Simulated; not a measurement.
# Ni2F12Ba2, a composed functional: a self-consistent calculation at fixed positions

Program: an electronic-structure code (development build), plane waves with its own PAW datasets. The cell is a slab in vacuum. It was generated, and needn't be a real material.

## Input

Lengths are in Å, energies in eV and positions fractional. Keys for the starting density, mixing and convergence are left out.

```yaml
crystal:
  lattice:
    - [4.960682, 0.0, 0.0]
    - [-1.258418, -6.228422, 0.0]
    - [0.0, 0.0, 15.36275]
  atoms:
    - { symbol: Ni, position: [0.011097, 0.747449, 0.112675] }
    - { symbol: Ni, position: [0.007762, 0.266992, 0.364892] }
    - { symbol: F, position: [0.187064, 0.861151, 0.216323] }
    - { symbol: F, position: [0.242531, 0.366099, 0.460656] }
    - { symbol: F, position: [0.910667, 0.02106, 0.100237] }
    - { symbol: F, position: [0.946365, 0.544208, 0.337737] }
    - { symbol: F, position: [0.337774, 0.842136, 0.046285] }
    - { symbol: F, position: [0.32683, 0.359056, 0.292554] }
    - { symbol: F, position: [0.759031, 0.622875, 0.030636] }
    - { symbol: F, position: [0.758491, 0.130011, 0.27603] }
    - { symbol: F, position: [0.080954, 0.474259, 0.150512] }
    - { symbol: F, position: [0.07656, 0.002145, 0.387872] }
    - { symbol: F, position: [0.668236, 0.6756, 0.186093] }
    - { symbol: F, position: [0.688859, 0.190296, 0.444963] }
    - { symbol: Ba, position: [0.465583, 0.251988, 0.119578] }
    - { symbol: Ba, position: [0.496171, 0.755045, 0.376056] }
kpoints:
  mp_grid: { grid: [4, 3, 1], shift: [0.0, 0.0, 0.0] }
magnetization:
  spin_polarized: false
scf:
  occupations: { method: fermi_dirac }
  lower_state_search: "off"
hamiltonian:
  pseudopotentials: { kind: paw }
  xc: { exchange: rpw86, correlation: pbe }
basis:
  ecutwfc: 420
```

## Result

- Free energy: -33532.5037 eV per cell, -2095.7815 eV per atom (its zero depends on the PAW datasets)
- Energy extrapolated to zero smearing: -33532.4896 eV per cell
- Valence electrons: 140
- k-points at the start of the run: 7
- Spin: not polarised

Electrons near each atom are the smooth valence density's integral over a sphere (radii in Å: Ni 1.38, F 0.96, Ba 1.40). The spheres may overlap, only waves up to 11 Å⁻¹ are summed, and the values aren't ionic charges.

| Atom | Electrons |
|---|---|
| Ni 1 | 18.19 |
| Ni 2 | 18.25 |
| F 3 | 6.62 |
| F 4 | 6.59 |
| F 5 | 6.62 |
| F 6 | 6.63 |
| F 7 | 6.60 |
| F 8 | 6.62 |
| F 9 | 6.62 |
| F 10 | 6.61 |
| F 11 | 6.62 |
| F 12 | 6.66 |
| F 13 | 6.58 |
| F 14 | 6.56 |
| Ba 15 | 7.26 |
| Ba 16 | 7.24 |

Long-wave Fourier components of the smooth valence density, as its integral over the cell times exp(-iG·r), in electrons:

| h k l | d, Å | Re | Im |
|---|---|---|---|
| 0 0 1 | 15.363 | 4.11 | -92.1 |
| 0 0 2 | 7.681 | -1.04 | -0.85 |
| 0 1 0 | 6.228 | -3.08 | -0.08 |
| 0 1 1 | 5.772 | -0.03 | 39.1 |
| 0 1 -1 | 5.772 | 2.86 | 34.7 |
| 0 0 3 | 5.121 | 6.07 | -46.7 |
| 1 0 0 | 4.862 | 33.4 | -2.95 |
| 0 1 2 | 4.838 | 38.3 | 1.94 |
| 0 1 -2 | 4.838 | -33.8 | 4.66 |
| 1 0 1 | 4.636 | -1.78 | -21.2 |
| 1 0 -1 | 4.636 | 3.31 | 29.2 |
| 1 -1 0 | 4.264 | 0.38 | 1.56 |
| 1 -1 1 | 4.109 | 3.54 | -29.9 |
| 1 -1 -1 | 4.109 | -2.24 | -30.3 |

This state isn't known to be the ground state.
